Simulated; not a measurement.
# S11Dy3, r2SCAN: a self-consistent calculation at fixed positions

Program: an electronic-structure code (development build), plane waves with its own PAW datasets. The cell is a known structure type with other elements put in, then strained and with its atoms displaced. It was generated, and needn't be a real material.

## Input

Lengths are in Å, energies in eV and positions fractional. Keys for the starting density, mixing and convergence are left out.

```yaml
crystal:
  lattice:
    - [-2.268298, 6.93578, 5.435439]
    - [4.654195, 0.023188, 0.022199]
    - [2.335367, 6.932838, -5.402235]
  atoms:
    - { symbol: S, position: [0.49491, 0.988903, 0.473799] }
    - { symbol: S, position: [0.703187, 0.508574, 0.69947] }
    - { symbol: S, position: [0.309656, 0.548193, 0.28588] }
    - { symbol: S, position: [0.723084, 0.332073, 0.028277] }
    - { symbol: S, position: [0.964816, 0.37868, 0.296422] }
    - { symbol: S, position: [0.276716, 0.665382, 0.986728] }
    - { symbol: S, position: [0.026581, 0.686608, 0.695803] }
    - { symbol: S, position: [0.399, 0.146746, 0.157668] }
    - { symbol: S, position: [0.881272, 0.146743, 0.570662] }
    - { symbol: S, position: [0.592287, 0.880271, 0.869692] }
    - { symbol: S, position: [0.1112, 0.82842, 0.404885] }
    - { symbol: Dy, position: [0.990956, 0.950247, 0.034783] }
    - { symbol: Dy, position: [0.315489, 0.290619, 0.692364] }
    - { symbol: Dy, position: [0.70566, 0.673356, 0.31747] }
kpoints:
  mp_grid: { grid: [2, 4, 2], shift: [0.0, 0.5, 0.5] }
magnetization:
  spin_polarized: false
scf:
  occupations: { method: fermi_dirac }
  lower_state_search: standard
hamiltonian:
  pseudopotentials: { kind: paw }
  xc: r2scan
basis:
  ecutwfc: 500
```

## Result

- Free energy: -41803.5175 eV per cell, -2985.9655 eV per atom (its zero depends on the PAW datasets)
- Energy extrapolated to zero smearing: -41802.9016 eV per cell
- Valence electrons: 126
- k-points at the start of the run: 8
- Spin: not polarised

Electrons near each atom are the smooth valence density's integral over a sphere (radii in Å: S 1.32, Dy 1.40). The spheres may overlap, only waves up to 11 Å⁻¹ are summed, and the values aren't ionic charges.

| Atom | Electrons |
|---|---|
| S 1 | 5.13 |
| S 2 | 4.88 |
| S 3 | 4.94 |
| S 4 | 5.03 |
| S 5 | 5.16 |
| S 6 | 5.04 |
| S 7 | 5.02 |
| S 8 | 4.89 |
| S 9 | 4.96 |
| S 10 | 4.86 |
| S 11 | 4.97 |
| Dy 12 | 17.68 |
| Dy 13 | 17.57 |
| Dy 14 | 17.64 |

Long-wave Fourier components of the smooth valence density, as its integral over the cell times exp(-iG·r), in electrons:

| h k l | d, Å | Re | Im |
|---|---|---|---|
| 1 0 0 | 8.570 | 4.94 | 2.15 |
| 0 0 1 | 8.530 | 0.28 | -6.48 |
| 1 0 1 | 6.934 | 28.2 | -5.79 |
| 1 0 -1 | 5.430 | -5.49 | 4.01 |
| 0 1 1 | 4.425 | 33.4 | 3.91 |
| 1 -1 0 | 4.399 | 28.4 | -10.5 |
| 0 1 0 | 4.292 | 1.03 | 5.98 |
| 2 0 0 | 4.285 | -6.86 | 6.10 |
| 0 0 2 | 4.265 | -7.15 | -4.63 |
| 1 -1 -1 | 4.263 | 1.87 | -0.91 |
| 2 0 1 | 4.261 | 4.23 | -1.56 |
| 1 0 2 | 4.246 | 1.58 | -4.10 |
| 1 1 1 | 3.667 | 7.05 | 2.25 |
| 0 1 2 | 3.643 | 3.91 | -1.26 |

This state isn't known to be the ground state.
